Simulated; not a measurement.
# Rb2F6V2, r2SCAN: a self-consistent calculation at fixed positions

Program: an electronic-structure code (development build), plane waves with its own PAW datasets. The cell matches entry 4344528 of the Crystallography Open Database, at 1.010 times its volume per atom.

## Input

Lengths are in Å, energies in eV and positions fractional. Keys for the starting density, mixing and convergence are left out.

```yaml
crystal:
  lattice:
    - [4.19571778, 0.0, 0.0]
    - [0.0, 8.39143556, 0.0]
    - [0.0, 0.0, 4.19571778]
  atoms:
    - { symbol: Rb, position: [0.0, 0.0, 0.0] }
    - { symbol: Rb, position: [0.0, 0.5, 0.0] }
    - { symbol: F, position: [0.5, 0.25, 0.0] }
    - { symbol: F, position: [0.5, 0.75, 0.0] }
    - { symbol: F, position: [0.0, 0.25, 0.5] }
    - { symbol: F, position: [0.0, 0.75, 0.5] }
    - { symbol: F, position: [0.5, 0.0, 0.5] }
    - { symbol: F, position: [0.5, 0.5, 0.5] }
    - { symbol: V, position: [0.5, 0.25, 0.5], spin: 2.0 }
    - { symbol: V, position: [0.5, 0.75, 0.5], spin: -2.0 }
kpoints:
  mp_grid: { grid: [4, 2, 4], shift: [0.0, 0.0, 0.0] }
magnetization:
  spin_polarized: true
scf:
  occupations: { method: gaussian, width: 0.2941 }
hamiltonian:
  pseudopotentials: { kind: paw }
  xc: r2scan
basis:
  ecutwfc: 500
```

## Result

- Free energy: -17262.1658 eV per cell, -1726.2166 eV per atom (its zero depends on the PAW datasets)
- Energy extrapolated to zero smearing: -17262.1658 eV per cell
- Valence electrons: 86
- k-points at the start of the run: 12
- Spin: collinear
- Total spin moment of the cell: about 0.0 μB

Electrons near each atom are the smooth valence density's integral over a sphere (radii in Å: Rb 1.40, F 0.96, V 1.40). The spheres may overlap, only waves up to 11 Å⁻¹ are summed, and the values aren't ionic charges. The spin moments are the program's own, from other spheres that don't overlap.

| Atom | Electrons | Spin moment, μB |
|---|---|---|
| Rb 1 | 7.48 | 0.00 |
| Rb 2 | 7.48 | 0.00 |
| F 3 | 6.76 | 0.03 |
| F 4 | 6.76 | -0.03 |
| F 5 | 6.76 | 0.03 |
| F 6 | 6.76 | -0.03 |
| F 7 | 6.76 | 0.00 |
| F 8 | 6.76 | 0.00 |
| V 9 | 12.18 | 2.28 |
| V 10 | 12.18 | -2.28 |

Long-wave Fourier components of the smooth valence density, as its integral over the cell times exp(-iG·r), in electrons:

| h k l | d, Å | Re | Im |
|---|---|---|---|
| 0 0 1 | 4.196 | -20.9 | 0.00 |
| 0 2 0 | 4.196 | -20.9 | 0.00 |
| 1 0 0 | 4.196 | -20.9 | 0.00 |
| 0 2 1 | 2.967 | 13.8 | 0.00 |
| 0 2 -1 | 2.967 | 13.8 | 0.00 |
| 1 0 1 | 2.967 | 13.8 | 0.00 |
| 1 0 -1 | 2.967 | 13.8 | 0.00 |
| 1 2 0 | 2.967 | 13.8 | 0.00 |
| 1 -2 0 | 2.967 | 13.8 | 0.00 |
| 1 2 1 | 2.422 | 20.5 | 0.00 |
| 1 2 -1 | 2.422 | 20.5 | 0.00 |
| 1 -2 1 | 2.422 | 20.5 | 0.00 |
| 1 -2 -1 | 2.422 | 20.5 | 0.00 |
| 0 0 2 | 2.098 | 41.9 | 0.00 |

This state isn't known to be the ground state.
